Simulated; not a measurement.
# Cr2Sr2Sn2, PBE with spin-orbit coupling: a self-consistent calculation at fixed positions

Program: an electronic-structure code (development build), plane waves with its own PAW datasets. The cell is a known structure type with other elements put in, at an estimated volume. It was generated, and needn't be a real material.

## Input

Lengths are in Å, energies in eV and positions fractional. Keys for the starting density, mixing and convergence are left out.

```yaml
crystal:
  lattice:
    - [4.662064, 0.0, 0.0]
    - [0.0, 4.662064, 0.0]
    - [0.0, 0.0, 7.76008]
  atoms:
    - { symbol: Cr, position: [0.75, 0.25, 0.5], spin: 3, spin_axis: [0.0, 0.0, 1.0] }
    - { symbol: Cr, position: [0.25, 0.75, 0.5], spin: -3, spin_axis: [0.0, 0.0, 1.0] }
    - { symbol: Sr, position: [0.25, 0.25, 0.1702] }
    - { symbol: Sr, position: [0.75, 0.75, 0.8298] }
    - { symbol: Sn, position: [0.25, 0.25, 0.7145] }
    - { symbol: Sn, position: [0.75, 0.75, 0.2855] }
kpoints:
  mp_grid: { grid: [4, 4, 3], shift: [0.5, 0.5, 0.5] }
magnetization:
  noncollinear: true
  spin_orbit: true
scf:
  occupations: { method: fermi_dirac, width: 0.0154 }
hamiltonian:
  pseudopotentials: { kind: paw_fr }
  xc: pbe
basis:
  ecutwfc: 420
```

## Result

- Free energy: -25898.8280 eV per cell, -4316.4713 eV per atom (its zero depends on the PAW datasets)
- Energy extrapolated to zero smearing: -25898.8225 eV per cell
- Valence electrons: 76
- k-points at the start of the run: 9
- Spin: spinor wavefunctions
- Total spin moment of the cell: about (0.0, 0.0, 0.0) μB

Electrons near each atom are the smooth valence density's integral over a sphere (radii in Å: Cr 1.40, Sr 1.40, Sn 1.40). The spheres may overlap, only waves up to 11 Å⁻¹ are summed, and the values aren't ionic charges. The spin moments are the program's own, under a smooth weight round each atom that overlaps its neighbours', so an atom can show some of a neighbour's spin and they needn't add up to the total.

| Atom | Electrons | Spin moment (x, y, z), μB |
|---|---|---|
| Cr 1 | 12.96 | 0.00, 0.00, 3.21 |
| Cr 2 | 12.96 | 0.00, 0.00, -3.21 |
| Sr 3 | 8.04 | 0.00, 0.00, 0.00 |
| Sr 4 | 8.04 | 0.00, 0.00, 0.00 |
| Sn 5 | 12.37 | 0.00, 0.00, 0.00 |
| Sn 6 | 12.37 | 0.00, 0.00, 0.00 |

Long-wave Fourier components of the smooth valence density, as its integral over the cell times exp(-iG·r), in electrons:

| h k l | d, Å | Re | Im |
|---|---|---|---|
| 0 0 1 | 7.760 | -23.6 | 0.00 |
| 0 1 1 | 3.996 | 9.00 | 0.00 |
| 0 1 -1 | 3.996 | -9.00 | 0.00 |
| 1 0 1 | 3.996 | 9.00 | 0.00 |
| 1 0 -1 | 3.996 | -9.00 | 0.00 |
| 0 0 2 | 3.880 | -2.91 | 0.00 |
| 1 1 0 | 3.297 | -8.08 | 0.00 |
| 1 -1 0 | 3.297 | 8.08 | 0.00 |
| 1 1 1 | 3.034 | -19.8 | 0.00 |
| 1 1 -1 | 3.034 | -19.8 | 0.00 |
| 1 -1 1 | 3.034 | 19.8 | 0.00 |
| 1 -1 -1 | 3.034 | 19.8 | 0.00 |
| 0 1 2 | 2.982 | -14.6 | 0.00 |
| 0 1 -2 | 2.982 | 14.6 | 0.00 |

A later search on this cell and these settings reached a state 5.8 meV per atom lower, so the state above isn't the ground state.
